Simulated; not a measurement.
# PrPd3B, PBE +U: a self-consistent calculation at fixed positions

Program: an electronic-structure code (development build), plane waves with its own PAW datasets. The cell is a known structure type with other elements put in, at an estimated volume. It was generated, and needn't be a real material.

## Input

Lengths are in Å, energies in eV and positions fractional. Keys for the starting density, mixing and convergence are left out.

```yaml
crystal:
  lattice:
    - [4.253833, 0.0, 0.0]
    - [0.0, 4.253833, 0.0]
    - [0.0, 0.0, 4.253833]
  atoms:
    - { symbol: Pr, position: [0.0, 0.0, 0.0] }
    - { symbol: Pd, position: [0.0, 0.5, 0.5] }
    - { symbol: Pd, position: [0.5, 0.0, 0.5] }
    - { symbol: Pd, position: [0.5, 0.5, 0.0] }
    - { symbol: B, position: [0.5, 0.5, 0.5] }
kpoints:
  mp_grid: { grid: [4, 4, 4], shift: [0.0, 0.0, 0.0] }
magnetization:
  spin_polarized: false
scf:
  occupations: { method: fermi_dirac }
hamiltonian:
  pseudopotentials: { kind: paw }
  xc: pbe
  hubbard:
    projectors: all-electron-ortho-atomic
    sites: [{ species: Pr, l: f, u_eff: 2.39 }]
basis:
  ecutwfc: 420
```

## Result

- Free energy: -28009.5953 eV per cell, -5601.9191 eV per atom (its zero depends on the PAW datasets)
- Energy extrapolated to zero smearing: -28009.5300 eV per cell
- Valence electrons: 70
- k-points at the start of the run: 36 (the crystal's symmetry wasn't imposed)
- Spin: not polarised

Electrons near each atom are the smooth valence density's integral over a sphere (radii in Å: Pr 1.40, Pd 1.40, B 1.15). The spheres may overlap, only waves up to 11 Å⁻¹ are summed, and the values aren't ionic charges.

| Atom | Electrons |
|---|---|
| Pr 1 | 10.50 |
| Pd 2 | 17.57 |
| Pd 3 | 17.57 |
| Pd 4 | 17.57 |
| B 5 | 3.19 |

Eigenvalues of the Hubbard occupation matrices (for one spin):

- Pr 1 4f: 0.01 0.01 0.01 0.02 0.03 0.03 0.97

Long-wave Fourier components of the smooth valence density, as its integral over the cell times exp(-iG·r), in electrons:

| h k l | d, Å | Re | Im |
|---|---|---|---|
| 0 0 1 | 4.254 | -8.15 | 0.00 |
| 0 1 0 | 4.254 | -8.15 | 0.00 |
| 1 0 0 | 4.254 | -8.15 | 0.00 |
| 0 1 1 | 3.008 | -4.76 | 0.00 |
| 0 1 -1 | 3.008 | -4.76 | 0.00 |
| 1 0 1 | 3.008 | -4.73 | 0.00 |
| 1 0 -1 | 3.008 | -4.73 | 0.00 |
| 1 1 0 | 3.008 | -4.73 | 0.00 |
| 1 -1 0 | 3.008 | -4.73 | 0.00 |
| 1 1 1 | 2.456 | 31.9 | 0.00 |
| 1 1 -1 | 2.456 | 31.9 | 0.00 |
| 1 -1 1 | 2.456 | 31.9 | 0.00 |
| 1 -1 -1 | 2.456 | 31.9 | 0.00 |
| 0 0 2 | 2.127 | 27.6 | 0.00 |

This state isn't known to be the ground state.
